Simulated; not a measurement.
# Bi2Cl2S2, PBE: a self-consistent calculation at fixed positions

Program: an electronic-structure code (development build), plane waves with its own PAW datasets. The cell is a known structure type with other elements put in, then strained and with its atoms displaced. It was generated, and needn't be a real material.

## Input

Lengths are in Å, energies in eV and positions fractional. Keys for the starting density, mixing and convergence are left out.

```yaml
crystal:
  lattice:
    - [6.168416, 0.00545, -0.054424]
    - [0.003736, 4.203912, -0.046119]
    - [-0.276555, -0.094334, 8.56952]
  atoms:
    - { symbol: Bi, position: [0.040351, 0.270008, 0.223551] }
    - { symbol: Bi, position: [0.95322, 0.763499, 0.785911] }
    - { symbol: Cl, position: [0.731394, 0.268738, 0.027379] }
    - { symbol: Cl, position: [0.25211, 0.741234, 0.977833] }
    - { symbol: S, position: [0.345795, 0.222992, 0.365346] }
    - { symbol: S, position: [0.655465, 0.721049, 0.636499] }
kpoints:
  mp_grid: { grid: [3, 4, 2], shift: [0.0, 0.0, 0.0] }
magnetization:
  spin_polarized: false
scf:
  occupations: { method: fermi_dirac }
  lower_state_search: "off"
hamiltonian:
  pseudopotentials: { kind: paw }
  xc: pbe
basis:
  ecutwfc: 420
```

## Result

- Free energy: -28753.9850 eV per cell, -4792.3308 eV per atom (its zero depends on the PAW datasets)
- Energy extrapolated to zero smearing: -28753.9699 eV per cell
- Valence electrons: 56
- k-points at the start of the run: 14
- Spin: not polarised

Electrons near each atom are the smooth valence density's integral over a sphere (radii in Å: Bi 1.40, Cl 1.28, S 1.32). The spheres may overlap, only waves up to 11 Å⁻¹ are summed, and the values aren't ionic charges.

| Atom | Electrons |
|---|---|
| Bi 1 | 12.88 |
| Bi 2 | 12.91 |
| Cl 3 | 6.22 |
| Cl 4 | 6.24 |
| S 5 | 5.29 |
| S 6 | 5.31 |

Long-wave Fourier components of the smooth valence density, as its integral over the cell times exp(-iG·r), in electrons:

| h k l | d, Å | Re | Im |
|---|---|---|---|
| 0 0 1 | 8.565 | 10.8 | -0.33 |
| 1 0 0 | 6.163 | 17.3 | 0.48 |
| 1 0 -1 | 5.103 | 17.0 | 0.39 |
| 1 0 1 | 4.908 | -3.17 | 0.09 |
| 0 0 2 | 4.283 | -10.8 | 0.84 |
| 0 1 0 | 4.203 | -1.32 | 0.05 |
| 0 1 -1 | 3.807 | 24.9 | -0.51 |
| 0 1 1 | 3.741 | -26.1 | 1.78 |
| 1 0 -2 | 3.587 | -22.8 | -1.46 |
| 1 1 0 | 3.474 | -2.03 | -0.30 |
| 1 -1 0 | 3.471 | 1.47 | -1.11 |
| 1 0 2 | 3.451 | -9.54 | 0.64 |
| 1 1 -1 | 3.267 | 23.7 | -0.49 |
| 1 -1 -1 | 3.223 | -23.3 | -3.03 |

This state isn't known to be the ground state.
